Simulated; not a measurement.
# Ti2Co4Sn2, PBE: a self-consistent calculation at fixed positions

Program: an electronic-structure code (development build), plane waves with its own PAW datasets. The cell is disordered. It was generated, and needn't be a real material.

## Input

Lengths are in Å, energies in eV and positions fractional. Keys for the starting density, mixing and convergence are left out.

```yaml
crystal:
  lattice:
    - [5.375825, -0.366494, -0.334117]
    - [-0.16214, 5.338884, 0.011896]
    - [0.761563, 0.106967, 3.975477]
  atoms:
    - { symbol: Ti, position: [0.994462, 0.64707, 0.441057] }
    - { symbol: Ti, position: [0.17977, 0.944963, 0.900585] }
    - { symbol: Co, position: [0.884048, 0.16103, 0.433756] }
    - { symbol: Co, position: [0.759288, 0.702129, 0.978805] }
    - { symbol: Sn, position: [0.55975, 0.820743, 0.515355] }
    - { symbol: Sn, position: [0.356635, 0.526416, 0.054967] }
    - { symbol: Co, position: [0.974252, 0.344081, 0.914249] }
    - { symbol: Co, position: [0.555989, 0.156221, 0.118024] }
kpoints:
  mp_grid: { grid: [4, 4, 5], shift: [0.5, 0.0, 0.0] }
magnetization:
  spin_polarized: false
scf:
  occupations: { method: gaussian, width: 0.045 }
  lower_state_search: "off"
hamiltonian:
  pseudopotentials: { kind: paw }
  xc: pbe
basis:
  ecutwfc: 420
```

## Result

- Free energy: -37546.3788 eV per cell, -4693.2973 eV per atom (its zero depends on the PAW datasets)
- Energy extrapolated to zero smearing: -37546.3732 eV per cell
- Valence electrons: 120
- k-points at the start of the run: 40
- Spin: not polarised

Electrons near each atom are the smooth valence density's integral over a sphere (radii in Å: Ti 1.40, Co 1.39, Sn 1.40). The spheres may overlap, only waves up to 11 Å⁻¹ are summed, and the values aren't ionic charges.

| Atom | Electrons |
|---|---|
| Ti 1 | 11.43 |
| Ti 2 | 11.20 |
| Co 3 | 16.95 |
| Co 4 | 17.47 |
| Sn 5 | 12.95 |
| Sn 6 | 12.95 |
| Co 7 | 17.22 |
| Co 8 | 16.92 |

Long-wave Fourier components of the smooth valence density, as the integral over the cell of the density times exp(-iG·r), in electrons:

| h k l | d, Å | Re | Im |
|---|---|---|---|
| 1 0 0 | 5.329 | 9.57 | 19.8 |
| 0 1 0 | 5.312 | 0.54 | -0.18 |
| 0 0 1 | 4.015 | 22.3 | -6.65 |
| 1 -1 0 | 3.970 | -10.3 | 13.6 |
| 1 1 0 | 3.584 | -8.44 | -5.71 |
| 1 0 1 | 3.424 | -2.44 | 5.78 |
| 0 1 1 | 3.259 | -20.2 | -7.65 |
| 0 1 -1 | 3.150 | -5.07 | -1.83 |
| 1 0 -1 | 3.026 | -12.6 | -15.8 |
| 1 -1 1 | 2.925 | 6.86 | -9.45 |
| 1 1 1 | 2.833 | 10.0 | -4.43 |
| 1 -1 -1 | 2.731 | 7.32 | -19.4 |
| 2 0 0 | 2.664 | 15.9 | 6.67 |
| 0 2 0 | 2.656 | -18.4 | -16.1 |

This state isn't known to be the ground state. Spin polarisation was switched off, and a magnetic state may lie much lower.
